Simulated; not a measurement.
# Rb2O4H6, a composed functional: a self-consistent calculation at fixed positions

Program: an electronic-structure code (development build), plane waves with its own PAW datasets. The cell is a known structure type with other elements put in, at an estimated volume, with no exact symmetry. It was generated, and needn't be a real material.

## Input

Lengths are in Å, energies in eV and positions fractional. Keys for the starting density, mixing and convergence are left out.

```yaml
crystal:
  lattice:
    - [0.037894, 4.33628836, -0.04479957]
    - [4.19914788, 0.037894, -0.04678317]
    - [2.20109643, 2.26616573, -7.49908007]
  atoms:
    - { symbol: Rb, position: [0.897443, 0.139657, 0.740155] }
    - { symbol: Rb, position: [0.142367, 0.848492, 0.239583] }
    - { symbol: O, position: [0.720989, 0.427799, 0.088114] }
    - { symbol: O, position: [0.434602, 0.70737, 0.598182] }
    - { symbol: O, position: [0.282977, 0.529448, 0.905322] }
    - { symbol: O, position: [0.523158, 0.295817, 0.409019] }
    - { symbol: H, position: [0.613452, 0.377246, 0.233113] }
    - { symbol: H, position: [0.414658, 0.647399, 0.743086] }
    - { symbol: H, position: [0.464302, 0.506324, 0.99468] }
    - { symbol: H, position: [0.455466, 0.972863, 0.497651] }
    - { symbol: H, position: [0.006595, 0.521103, 0.003172] }
    - { symbol: H, position: [0.488661, 0.506946, 0.499976] }
kpoints:
  mp_grid: { grid: [4, 5, 3], shift: [0.0, 0.0, 0.0] }
magnetization:
  spin_polarized: false
scf:
  occupations: { method: cold, width: 0.1274 }
  lower_state_search: "off"
hamiltonian:
  pseudopotentials: { kind: paw }
  xc: { exchange: r2scan, correlation: pbe }
basis:
  ecutwfc: 500
```

## Result

- Free energy: -8928.4638 eV per cell, -744.0387 eV per atom (its zero depends on the PAW datasets)
- Energy extrapolated to zero smearing: -8928.4638 eV per cell
- Valence electrons: 48
- k-points at the start of the run: 31
- Spin: not polarised

Electrons near each atom are the smooth valence density's integral over a sphere (radii in Å: Rb 1.40, O 0.95, H 0.66). The spheres may overlap, only waves up to 11 Å⁻¹ are summed, and the values aren't ionic charges.

| Atom | Electrons |
|---|---|
| Rb 1 | 7.46 |
| Rb 2 | 7.46 |
| O 3 | 5.86 |
| O 4 | 5.93 |
| O 5 | 5.87 |
| O 6 | 5.79 |
| H 7 | 0.91 |
| H 8 | 0.93 |
| H 9 | 0.68 |
| H 10 | 0.78 |
| H 11 | 0.78 |
| H 12 | 0.69 |

Long-wave Fourier components of the smooth valence density, as its integral over the cell times exp(-iG·r), in electrons:

| h k l | d, Å | Re | Im |
|---|---|---|---|
| 0 0 1 | 7.451 | 0.19 | 0.37 |
| 1 0 1 | 4.186 | 8.16 | 1.73 |
| 1 0 0 | 4.140 | -6.43 | -2.62 |
| 0 1 1 | 4.064 | -6.77 | -0.53 |
| 0 1 0 | 4.018 | -8.16 | -0.87 |
| 0 0 2 | 3.725 | -1.05 | -1.48 |
| 1 0 2 | 3.300 | -4.88 | -0.65 |
| 0 1 2 | 3.241 | -4.65 | -2.26 |
| 1 0 -1 | 3.233 | 6.03 | 0.17 |
| 0 1 -1 | 3.172 | -5.92 | -0.53 |
| 1 1 1 | 3.042 | 1.26 | 0.25 |
| 1 -1 0 | 2.990 | -1.94 | 0.40 |
| 1 1 2 | 2.847 | -19.0 | -1.52 |
| 1 1 0 | 2.787 | 17.2 | 0.27 |

This state isn't known to be the ground state.
